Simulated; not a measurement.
# Mo4S8Ga, r2SCAN: a self-consistent calculation at fixed positions

Program: an electronic-structure code (development build), plane waves with its own PAW datasets. The cell is a known structure type with other elements put in, then strained and with its atoms displaced. It was generated, and needn't be a real material.

## Input

Lengths are in Å, energies in eV and positions fractional. Keys for the starting density, mixing and convergence are left out.

```yaml
crystal:
  lattice:
    - [3.162153, 1.963917, 5.308123]
    - [-3.617377, 1.91793, 5.60736]
    - [-0.267438, -4.166267, 5.559735]
  atoms:
    - { symbol: Mo, position: [0.397129, 0.422116, 0.390418] }
    - { symbol: Mo, position: [0.399313, 0.805445, 0.394396] }
    - { symbol: Mo, position: [0.382869, 0.399356, 0.843871] }
    - { symbol: Mo, position: [0.776268, 0.376197, 0.439953] }
    - { symbol: S, position: [0.645404, 0.637784, 0.589445] }
    - { symbol: S, position: [0.643578, 0.116548, 0.627384] }
    - { symbol: S, position: [0.652557, 0.625624, 0.088746] }
    - { symbol: S, position: [0.104212, 0.625974, 0.613931] }
    - { symbol: S, position: [0.085984, 0.161918, 0.136559] }
    - { symbol: S, position: [0.160022, 0.560977, 0.126471] }
    - { symbol: S, position: [0.147171, 0.135575, 0.605306] }
    - { symbol: S, position: [0.584714, 0.166473, 0.185935] }
    - { symbol: Ga, position: [0.013262, 0.00309, 0.987645] }
kpoints:
  mp_grid: { grid: [4, 3, 3], shift: [0.0, 0.0, 0.5] }
magnetization:
  spin_polarized: false
scf:
  occupations: { method: cold, width: 0.0444 }
  lower_state_search: "off"
hamiltonian:
  pseudopotentials: { kind: paw }
  xc: r2scan
basis:
  ecutwfc: 500
```

## Result

- Free energy: -30913.2820 eV per cell, -2377.9448 eV per atom (its zero depends on the PAW datasets)
- Energy extrapolated to zero smearing: -30913.2821 eV per cell
- Valence electrons: 117
- k-points at the start of the run: 19
- Spin: not polarised

Electrons near each atom are the smooth valence density's integral over a sphere (radii in Å: Mo 1.40, S 1.32, Ga 1.40). The spheres may overlap, only waves up to 11 Å⁻¹ are summed, and the values aren't ionic charges.

| Atom | Electrons |
|---|---|
| Mo 1 | 13.40 |
| Mo 2 | 13.07 |
| Mo 3 | 12.85 |
| Mo 4 | 13.64 |
| S 5 | 6.01 |
| S 6 | 6.06 |
| S 7 | 5.51 |
| S 8 | 5.72 |
| S 9 | 5.53 |
| S 10 | 5.56 |
| S 11 | 5.49 |
| S 12 | 5.52 |
| Ga 13 | 12.30 |

Long-wave Fourier components of the smooth valence density, as the integral over the cell of the density times exp(-iG·r), in electrons:

| h k l | d, Å | Re | Im |
|---|---|---|---|
| 0 0 1 | 5.785 | -13.5 | -10.2 |
| 0 1 0 | 5.650 | -15.2 | -12.5 |
| 1 1 1 | 5.473 | -11.8 | 8.18 |
| 1 0 0 | 5.428 | -13.2 | -10.3 |
| 0 1 1 | 5.041 | 17.5 | 0.08 |
| 1 1 0 | 4.823 | 23.5 | 0.19 |
| 1 0 1 | 4.653 | 19.3 | -0.32 |
| 1 0 -1 | 3.504 | 14.7 | -8.90 |
| 0 1 -1 | 3.470 | 10.9 | -2.43 |
| 1 2 1 | 3.466 | 13.7 | -0.86 |
| 1 1 2 | 3.460 | 10.5 | 0.09 |
| 1 -1 0 | 3.380 | 13.3 | 2.24 |
| 2 1 1 | 3.239 | 13.9 | -4.84 |
| 0 1 2 | 3.055 | 7.23 | -8.96 |

This state isn't known to be the ground state.
